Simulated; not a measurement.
# AsICa2La2Au2Ge2, a composed functional: a self-consistent calculation at fixed positions

Program: an electronic-structure code (development build), plane waves with its own PAW datasets. The cell is a stack of two films. It was generated, and needn't be a real material.

## Input

Lengths are in Å, energies in eV and positions fractional. Keys for the starting density, mixing and convergence are left out.

```yaml
crystal:
  lattice:
    - [10.393264, 0.056031, -0.072598]
    - [-0.023932, -4.472692, 0.139218]
    - [-0.042928, -0.192752, 6.214962]
  atoms:
    - { symbol: As, position: [0.233363, 0.502809, 0.209744] }
    - { symbol: I, position: [0.739591, 0.487426, 0.231509] }
    - { symbol: Ca, position: [0.456913, 0.48512, 0.15884] }
    - { symbol: Ca, position: [0.003708, 0.47384, 0.256235] }
    - { symbol: La, position: [0.399436, 0.972082, 0.5518] }
    - { symbol: La, position: [0.899458, 0.976748, 0.559995] }
    - { symbol: Au, position: [0.640757, 0.478487, 0.70375] }
    - { symbol: Au, position: [0.144463, 0.976002, 0.888447] }
    - { symbol: Ge, position: [0.180879, 0.499299, 0.702989] }
    - { symbol: Ge, position: [0.661215, 0.959403, 0.884206] }
kpoints:
  mp_grid: { grid: [2, 4, 3], shift: [0.0, 0.0, 0.0] }
magnetization:
  spin_polarized: false
scf:
  occupations: { method: fermi_dirac }
  lower_state_search: "off"
hamiltonian:
  pseudopotentials: { kind: paw }
  xc: { exchange: rpw86, correlation: pbe }
basis:
  ecutwfc: 420
```

## Result

- Free energy: -63851.0994 eV per cell, -6385.1099 eV per atom (its zero depends on the PAW datasets)
- Energy extrapolated to zero smearing: -63850.9765 eV per cell
- Valence electrons: 140
- k-points at the start of the run: 14
- Spin: not polarised

Electrons near each atom are the smooth valence density's integral over a sphere (radii in Å: As 1.40, I 1.40, Ca 1.40, La 1.40, Au 1.40, Ge 1.40). The spheres may overlap, only waves up to 11 Å⁻¹ are summed, and the values aren't ionic charges.

| Atom | Electrons |
|---|---|
| As 1 | 14.27 |
| I 2 | 15.19 |
| Ca 3 | 8.72 |
| Ca 4 | 8.79 |
| La 5 | 8.13 |
| La 6 | 8.22 |
| Au 7 | 17.90 |
| Au 8 | 17.84 |
| Ge 9 | 12.85 |
| Ge 10 | 12.94 |

Long-wave Fourier components of the smooth valence density, as its integral over the cell times exp(-iG·r), in electrons:

| h k l | d, Å | Re | Im |
|---|---|---|---|
| 1 0 0 | 10.392 | -0.97 | -2.06 |
| 0 0 1 | 6.205 | 7.55 | 10.0 |
| 1 0 -1 | 5.360 | 1.05 | -0.55 |
| 1 0 1 | 5.297 | -0.92 | -9.44 |
| 2 0 0 | 5.196 | -27.7 | -38.1 |
| 0 1 0 | 4.466 | -27.5 | 2.50 |
| 1 -1 0 | 4.118 | 5.00 | -1.94 |
| 1 1 0 | 4.088 | 8.77 | -0.98 |
| 2 0 -1 | 4.010 | -40.2 | -18.9 |
| 2 0 1 | 3.958 | 23.9 | -22.9 |
| 0 1 1 | 3.736 | 3.64 | 33.2 |
| 1 -1 -1 | 3.535 | 1.62 | -6.25 |
| 0 1 -1 | 3.523 | 12.2 | -27.6 |
| 1 1 1 | 3.498 | 4.51 | 8.10 |

This state isn't known to be the ground state.
